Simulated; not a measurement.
# Ta6P6, a composed functional: a self-consistent calculation at fixed positions

Program: an electronic-structure code (development build), plane waves with its own PAW datasets. The cell is a slab in vacuum. It was generated, and needn't be a real material.

## Input

Lengths are in Å, energies in eV and positions fractional. Keys for the starting density, mixing and convergence are left out.

```yaml
crystal:
  lattice:
    - [3.566381, 0.0, 0.0]
    - [-1.72362, -2.995891, 0.0]
    - [0.0, 0.0, 27.085896]
  atoms:
    - { symbol: Ta, position: [0.91655, 0.066079, 0.026307] }
    - { symbol: Ta, position: [0.577267, 0.385948, 0.130733] }
    - { symbol: Ta, position: [0.250207, 0.691799, 0.236927] }
    - { symbol: Ta, position: [0.915148, 0.014841, 0.342558] }
    - { symbol: Ta, position: [0.578149, 0.313612, 0.44772] }
    - { symbol: Ta, position: [0.22621, 0.628389, 0.552369] }
    - { symbol: P, position: [0.249792, 0.735617, 0.079053] }
    - { symbol: P, position: [0.903946, 0.037821, 0.185313] }
    - { symbol: P, position: [0.567983, 0.33802, 0.290836] }
    - { symbol: P, position: [0.233185, 0.664404, 0.394493] }
    - { symbol: P, position: [0.906155, 0.973544, 0.500266] }
    - { symbol: P, position: [0.562635, 0.277641, 0.605863] }
kpoints:
  mp_grid: { grid: [6, 6, 1], shift: [0.0, 0.0, 0.0] }
magnetization:
  spin_polarized: false
scf:
  occupations: { method: fermi_dirac }
  lower_state_search: "off"
hamiltonian:
  pseudopotentials: { kind: paw }
  xc: { exchange: b88, correlation: pbe }
basis:
  ecutwfc: 420
```

## Result

- Free energy: -64366.1679 eV per cell, -5363.8473 eV per atom (its zero depends on the PAW datasets)
- Energy extrapolated to zero smearing: -64366.0278 eV per cell
- Valence electrons: 108
- k-points at the start of the run: 20
- Spin: not polarised

Electrons near each atom are the smooth valence density's integral over a sphere (radii in Å: Ta 1.40, P 1.39). The spheres may overlap, only waves up to 11 Å⁻¹ are summed, and the values aren't ionic charges.

| Atom | Electrons |
|---|---|
| Ta 1 | 11.04 |
| Ta 2 | 11.45 |
| Ta 3 | 11.50 |
| Ta 4 | 11.53 |
| Ta 5 | 11.48 |
| Ta 6 | 11.42 |
| P 7 | 5.33 |
| P 8 | 5.30 |
| P 9 | 5.31 |
| P 10 | 5.33 |
| P 11 | 5.33 |
| P 12 | 4.60 |

Long-wave Fourier components of the smooth valence density, as its integral over the cell times exp(-iG·r), in electrons:

| h k l | d, Å | Re | Im |
|---|---|---|---|
| 0 0 1 | 27.086 | -16.6 | -46.8 |
| 0 0 2 | 13.543 | 15.6 | -12.2 |
| 0 0 3 | 9.029 | -4.62 | -3.33 |
| 0 0 4 | 6.771 | 3.35 | -12.9 |
| 0 0 5 | 5.417 | 4.72 | -0.29 |
| 0 0 6 | 4.514 | -1.60 | -5.75 |
| 0 0 7 | 3.869 | 7.32 | -3.83 |
| 0 0 8 | 3.386 | 1.30 | 2.03 |
| 1 0 0 | 3.091 | 0.46 | -0.53 |
| 1 0 1 | 3.071 | 5.10 | 4.49 |
| 1 0 -1 | 3.071 | 2.28 | 4.82 |
| 1 -1 0 | 3.038 | -1.43 | 1.97 |
| 1 -1 1 | 3.019 | 6.16 | 0.85 |
| 1 -1 -1 | 3.019 | 6.60 | 4.75 |

This state isn't known to be the ground state.
